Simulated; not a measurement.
# TeCe2O2, PBE +U: a self-consistent calculation at fixed positions

Program: an electronic-structure code (development build), plane waves with its own PAW datasets. The cell matches entry 1522146 of the Crystallography Open Database, at 1.024 times its volume per atom.

## Input

Lengths are in Å, energies in eV and positions fractional. Keys for the starting density, mixing and convergence are left out.

```yaml
crystal:
  lattice:
    - [-2.05679023, 2.05679023, 6.52406182]
    - [2.05679023, -2.05679023, 6.52406182]
    - [2.05679023, 2.05679023, -6.52406182]
  atoms:
    - { symbol: Te, position: [0.0, 0.0, 0.0] }
    - { symbol: Ce, position: [0.34138, 0.34138, 0.0], spin: 1.0 }
    - { symbol: Ce, position: [0.65862, 0.65862, 0.0], spin: -1.0 }
    - { symbol: O, position: [0.25, 0.75, 0.5] }
    - { symbol: O, position: [0.75, 0.25, 0.5] }
kpoints:
  mp_grid: { grid: [5, 5, 6], shift: [0.5, 0.5, 0.5] }
magnetization:
  spin_polarized: true
scf:
  occupations: { method: fermi_dirac }
hamiltonian:
  pseudopotentials: { kind: paw }
  xc: pbe
  hubbard:
    projectors: all-electron-ortho-atomic
    sites: [{ species: Ce, l: f, u_eff: 5.2 }]
basis:
  ecutwfc: 420
```

## Result

- Free energy: -21274.0106 eV per cell, -4254.8021 eV per atom (its zero depends on the PAW datasets)
- Energy extrapolated to zero smearing: -21274.0106 eV per cell
- Valence electrons: 52
- k-points at the start of the run: 75 (the crystal's symmetry wasn't imposed)
- Spin: collinear
- Total spin moment of the cell: about 0.0 μB

Electrons near each atom are the smooth valence density's integral over a sphere (radii in Å: Te 1.40, Ce 1.40, O 0.95). The spheres may overlap, only waves up to 11 Å⁻¹ are summed, and the values aren't ionic charges. The spin moments are the program's own, from other spheres that don't overlap.

| Atom | Electrons | Spin moment, μB |
|---|---|---|
| Te 1 | 14.20 | 0.00 |
| Ce 2 | 9.32 | 0.93 |
| Ce 3 | 9.32 | -0.93 |
| O 4 | 5.71 | 0.00 |
| O 5 | 5.71 | 0.00 |

Long-wave Fourier components of the smooth valence density, as its integral over the cell times exp(-iG·r), in electrons:

| h k l | d, Å | Re | Im |
|---|---|---|---|
| 1 1 -1 | 6.524 | -5.09 | 0.00 |
| 0 1 0 | 3.923 | 4.45 | 0.00 |
| 0 1 -1 | 3.923 | 4.45 | 0.00 |
| 1 0 0 | 3.923 | 4.45 | 0.00 |
| 1 0 -1 | 3.923 | 4.45 | 0.00 |
| 2 2 -2 | 3.262 | 12.7 | 0.00 |
| 2 1 -2 | 2.989 | 18.5 | -0.01 |
| 1 2 -2 | 2.989 | 18.5 | 0.01 |
| 1 2 -1 | 2.989 | 18.5 | -0.01 |
| 2 1 -1 | 2.989 | 18.5 | 0.01 |
| 0 0 1 | 2.909 | 8.92 | 0.00 |
| 1 -1 0 | 2.909 | 8.92 | 0.00 |
| 0 2 -1 | 2.657 | 13.6 | 0.00 |
| 1 1 0 | 2.657 | 13.6 | 0.00 |

This state isn't known to be the ground state. An open f shell has many self-consistent states, and a run often ends in a higher one.
